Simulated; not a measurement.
# Pt2Tl2, PBE: a self-consistent calculation at fixed positions

Program: an electronic-structure code (development build), plane waves with its own PAW datasets. The cell is a known structure type with other elements put in, then strained and with its atoms displaced. It was generated, and needn't be a real material.

## Input

Lengths are in Å, energies in eV and positions fractional. Keys for the starting density, mixing and convergence are left out.

```yaml
crystal:
  lattice:
    - [4.476397, 0.018849, 0.054693]
    - [0.018849, 4.391285, 0.049172]
    - [0.055698, 0.050076, 4.439929]
  atoms:
    - { symbol: Pt, position: [0.002168, 0.995376, 0.028762] }
    - { symbol: Pt, position: [0.589994, 0.477585, 0.009702] }
    - { symbol: Tl, position: [0.000526, 0.533619, 0.488515] }
    - { symbol: Tl, position: [0.50604, 0.014495, 0.497142] }
kpoints:
  mp_grid: { grid: [4, 4, 4], shift: [0.5, 0.5, 0.5] }
magnetization:
  spin_polarized: false
scf:
  occupations: { method: fermi_dirac }
  lower_state_search: "off"
hamiltonian:
  pseudopotentials: { kind: paw }
  xc: pbe
basis:
  ecutwfc: 420
```

## Result

- Free energy: -47933.3087 eV per cell, -11983.3272 eV per atom (its zero depends on the PAW datasets)
- Energy extrapolated to zero smearing: -47933.2733 eV per cell
- Valence electrons: 62
- k-points at the start of the run: 32
- Spin: not polarised

Electrons near each atom are the smooth valence density's integral over a sphere (radii in Å: Pt 1.40, Tl 1.40). The spheres may overlap, only waves up to 11 Å⁻¹ are summed, and the values aren't ionic charges.

| Atom | Electrons |
|---|---|
| Pt 1 | 16.76 |
| Pt 2 | 16.77 |
| Tl 3 | 11.30 |
| Tl 4 | 11.27 |

Long-wave Fourier components of the smooth valence density, as its integral over the cell times exp(-iG·r), in electrons:

| h k l | d, Å | Re | Im |
|---|---|---|---|
| 1 0 0 | 4.475 | 2.23 | 7.76 |
| 0 0 1 | 4.438 | 9.22 | -4.26 |
| 0 1 0 | 4.390 | 0.31 | -0.46 |
| 1 0 1 | 3.191 | 1.99 | 3.88 |
| 0 1 1 | 3.157 | -0.15 | -3.12 |
| 1 1 0 | 3.147 | 7.38 | -2.01 |
| 1 -1 0 | 3.121 | 5.57 | -9.67 |
| 1 0 -1 | 3.113 | 1.25 | 7.48 |
| 0 1 -1 | 3.087 | -0.26 | -1.12 |
| 1 1 1 | 2.608 | 29.0 | -7.40 |
| 1 -1 1 | 2.555 | 26.6 | -6.43 |
| 1 -1 -1 | 2.552 | 27.6 | -3.24 |
| 1 1 -1 | 2.528 | 28.1 | -3.81 |
| 2 0 0 | 2.238 | 20.2 | -7.54 |

This state isn't known to be the ground state.
